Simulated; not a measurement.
# NaBr, PBE: a self-consistent calculation at fixed positions

Program: an electronic-structure code (development build), plane waves with its own PAW datasets. The cell is a known structure type with other elements put in, then strained and with its atoms displaced. It was generated, and needn't be a real material.

## Input

Lengths are in Å, energies in eV and positions fractional. Keys for the starting density, mixing and convergence are left out.

```yaml
crystal:
  lattice:
    - [0.030616, 2.917215, 2.909586]
    - [2.960882, -0.026578, 2.96678]
    - [2.954413, 2.96794, -0.020109]
  atoms:
    - { symbol: Na, position: [0.018157, 0.959, 0.975268] }
    - { symbol: Br, position: [0.473805, 0.540664, 0.459849] }
kpoints:
  mp_grid: { grid: [5, 5, 5], shift: [0.0, 0.5, 0.0] }
magnetization:
  spin_polarized: false
scf:
  occupations: { method: fermi_dirac }
  lower_state_search: "off"
hamiltonian:
  pseudopotentials: { kind: paw }
  xc: pbe
basis:
  ecutwfc: 420
```

## Result

- Free energy: -4272.6864 eV per cell, -2136.3432 eV per atom (its zero depends on the PAW datasets)
- Energy extrapolated to zero smearing: -4272.6864 eV per cell
- Valence electrons: 16
- k-points at the start of the run: 63
- Spin: not polarised

Electrons near each atom are the smooth valence density's integral over a sphere (radii in Å: Na 1.40, Br 1.40). The spheres may overlap, only waves up to 11 Å⁻¹ are summed, and the values aren't ionic charges.

| Atom | Electrons |
|---|---|
| Na 1 | 8.27 |
| Br 2 | 6.14 |

Long-wave Fourier components of the smooth valence density, as the integral over the cell of the density times exp(-iG·r), in electrons:

| h k l | d, Å | Re | Im |
|---|---|---|---|
| 0 1 0 | 3.439 | 3.24 | 2.73 |
| 0 0 1 | 3.429 | 3.39 | 0.17 |
| 1 1 1 | 3.399 | 3.12 | 1.48 |
| 1 0 0 | 3.352 | 3.43 | -1.38 |
| 1 0 1 | 2.955 | 9.16 | 1.41 |
| 1 1 0 | 2.947 | 9.32 | 0.69 |
| 0 1 1 | 2.942 | 8.82 | 2.64 |
| 0 1 -1 | 2.115 | 6.39 | 0.08 |
| 1 2 1 | 2.096 | 5.63 | 2.82 |
| 1 1 2 | 2.094 | 5.82 | 2.80 |
| 1 -1 0 | 2.076 | 5.93 | -1.62 |
| 1 0 -1 | 2.069 | 6.16 | -1.53 |
| 2 1 1 | 2.060 | 6.18 | 1.28 |
| 1 0 2 | 1.796 | 4.53 | 0.77 |

This state isn't known to be the ground state.
